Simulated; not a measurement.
# Pd2Cd4, HSE06: a self-consistent calculation at fixed positions

Program: an electronic-structure code (development build), plane waves with its own PAW datasets. The cell is a known structure type with other elements put in, then strained and with its atoms displaced. It was generated, and needn't be a real material.

## Input

Lengths are in Å, energies in eV and positions fractional. Keys for the starting density, mixing and convergence are left out.

```yaml
crystal:
  lattice:
    - [0.009121, -0.283206, 5.244362]
    - [3.403925, -3.343896, 2.801359]
    - [3.325905, 3.274996, -2.790178]
  atoms:
    - { symbol: Pd, position: [0.264282, 0.01756, 0.989358] }
    - { symbol: Pd, position: [0.764936, 0.001697, 0.985315] }
    - { symbol: Cd, position: [0.667292, 0.496921, 0.827967] }
    - { symbol: Cd, position: [0.157333, 0.172448, 0.497477] }
    - { symbol: Cd, position: [0.283184, 0.501798, 0.136981] }
    - { symbol: Cd, position: [0.823851, 0.855859, 0.492574] }
kpoints:
  mp_grid: { grid: [3, 2, 2], shift: [0, 0, 0] }
magnetization:
  spin_polarized: false
scf:
  occupations: { method: fermi_dirac }
hamiltonian:
  pseudopotentials: { kind: paw }
  xc: hse06
basis:
  ecutwfc: 420
```

## Result

The hybrid ran on the mesh above. Its free energy and density were then corrected to a 5×4×4 mesh, by adding the change that a PBE run showed between the two meshes.

- Free energy: -46984.4226 eV per cell, -7830.7371 eV per atom (its zero depends on the PAW datasets)
- Valence electrons: 116
- k-points at the start of the run: 8
- Spin: not polarised

Electrons near each atom are the smooth valence density's integral over a sphere (radii in Å: Pd 1.40, Cd 1.40). The spheres may overlap, only waves up to 11 Å⁻¹ are summed, and the values aren't ionic charges.

| Atom | Electrons |
|---|---|
| Pd 1 | 17.62 |
| Pd 2 | 17.60 |
| Cd 3 | 18.82 |
| Cd 4 | 18.81 |
| Cd 5 | 18.86 |
| Cd 6 | 18.83 |

Long-wave Fourier components of the smooth valence density, as its integral over the cell times exp(-iG·r), in electrons:

| h k l | d, Å | Re | Im |
|---|---|---|---|
| 0 1 0 | 4.650 | 14.6 | -3.55 |
| 0 0 1 | 4.554 | 15.1 | 3.38 |
| 1 1 -1 | 4.255 | -4.79 | -1.53 |
| 1 1 0 | 4.128 | -4.18 | 2.52 |
| 1 0 -1 | 4.122 | 2.25 | 0.30 |
| 1 0 0 | 3.823 | 4.60 | -0.80 |
| 0 1 1 | 3.364 | -5.83 | -0.46 |
| 0 1 -1 | 3.153 | -7.33 | 0.16 |
| 1 2 0 | 2.659 | -35.7 | 1.80 |
| 1 2 -1 | 2.634 | 35.5 | -2.39 |
| 1 0 -2 | 2.619 | 37.6 | -1.76 |
| 2 1 -1 | 2.611 | 27.8 | 11.3 |
| 1 1 -2 | 2.597 | -34.8 | 2.55 |
| 1 -1 -1 | 2.540 | -36.0 | -3.48 |

This state isn't known to be the ground state.
